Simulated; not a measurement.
# Ho4Ir8, PBE: a self-consistent calculation at fixed positions

Program: an electronic-structure code (development build), plane waves with its own PAW datasets. The cell is a slab in vacuum. It was generated, and needn't be a real material.

## Input

Lengths are in Å, energies in eV and positions fractional. Keys for the starting density, mixing and convergence are left out.

```yaml
crystal:
  lattice:
    - [5.233866, 0.0, 0.0]
    - [2.70042, -4.374545, 0.0]
    - [0.0, 0.0, 21.001695]
  atoms:
    - { symbol: Ho, position: [0.193876, 0.201976, 0.119892] }
    - { symbol: Ho, position: [0.545123, 0.549028, 0.33126] }
    - { symbol: Ho, position: [0.533051, 0.539558, 0.173568] }
    - { symbol: Ho, position: [0.889207, 0.880673, 0.382851] }
    - { symbol: Ir, position: [0.67986, 0.693825, 0.039792] }
    - { symbol: Ir, position: [0.036374, 0.042322, 0.253967] }
    - { symbol: Ir, position: [0.178121, 0.693802, 0.039992] }
    - { symbol: Ir, position: [0.555312, 0.02858, 0.25259] }
    - { symbol: Ir, position: [0.68982, 0.18982, 0.040536] }
    - { symbol: Ir, position: [0.053665, 0.542033, 0.253977] }
    - { symbol: Ir, position: [0.872759, 0.865331, 0.146638] }
    - { symbol: Ir, position: [0.2221, 0.20639, 0.359438] }
kpoints:
  mp_grid: { grid: [4, 4, 1], shift: [0.5, 0.5, 0.0] }
magnetization:
  spin_polarized: false
scf:
  occupations: { method: fermi_dirac }
  lower_state_search: "off"
hamiltonian:
  pseudopotentials: { kind: paw }
  xc: pbe
basis:
  ecutwfc: 420
```

## Result

- Free energy: -140752.0528 eV per cell, -11729.3377 eV per atom (its zero depends on the PAW datasets)
- Energy extrapolated to zero smearing: -140750.6238 eV per cell
- Valence electrons: 220
- k-points at the start of the run: 8
- Spin: not polarised

Electrons near each atom are the smooth valence density's integral over a sphere (radii in Å: Ho 1.40, Ir 1.40). The spheres may overlap, only waves up to 11 Å⁻¹ are summed, and the values aren't ionic charges.

| Atom | Electrons |
|---|---|
| Ho 1 | 19.08 |
| Ho 2 | 19.13 |
| Ho 3 | 19.11 |
| Ho 4 | 19.04 |
| Ir 5 | 16.00 |
| Ir 6 | 16.26 |
| Ir 7 | 16.07 |
| Ir 8 | 16.31 |
| Ir 9 | 16.09 |
| Ir 10 | 16.33 |
| Ir 11 | 16.17 |
| Ir 12 | 15.99 |

Long-wave Fourier components of the smooth valence density, as its integral over the cell times exp(-iG·r), in electrons:

| h k l | d, Å | Re | Im |
|---|---|---|---|
| 0 0 1 | 21.002 | 46.4 | -154 |
| 0 0 2 | 10.501 | -32.3 | -20.4 |
| 0 0 3 | 7.001 | 35.1 | -25.2 |
| 0 0 4 | 5.250 | -9.71 | -35.6 |
| 1 1 0 | 4.529 | 3.52 | 14.0 |
| 1 0 0 | 4.454 | 5.75 | 8.81 |
| 1 1 1 | 4.427 | 10.8 | 2.15 |
| 1 1 -1 | 4.427 | -0.41 | 1.27 |
| 0 1 0 | 4.375 | 5.95 | 11.6 |
| 1 0 1 | 4.357 | -4.53 | 1.14 |
| 1 0 -1 | 4.357 | -7.05 | 10.5 |
| 0 1 1 | 4.283 | -2.86 | 0.57 |
| 0 1 -1 | 4.283 | -9.73 | 10.1 |
| 0 0 5 | 4.200 | 12.4 | -5.72 |

This state isn't known to be the ground state.
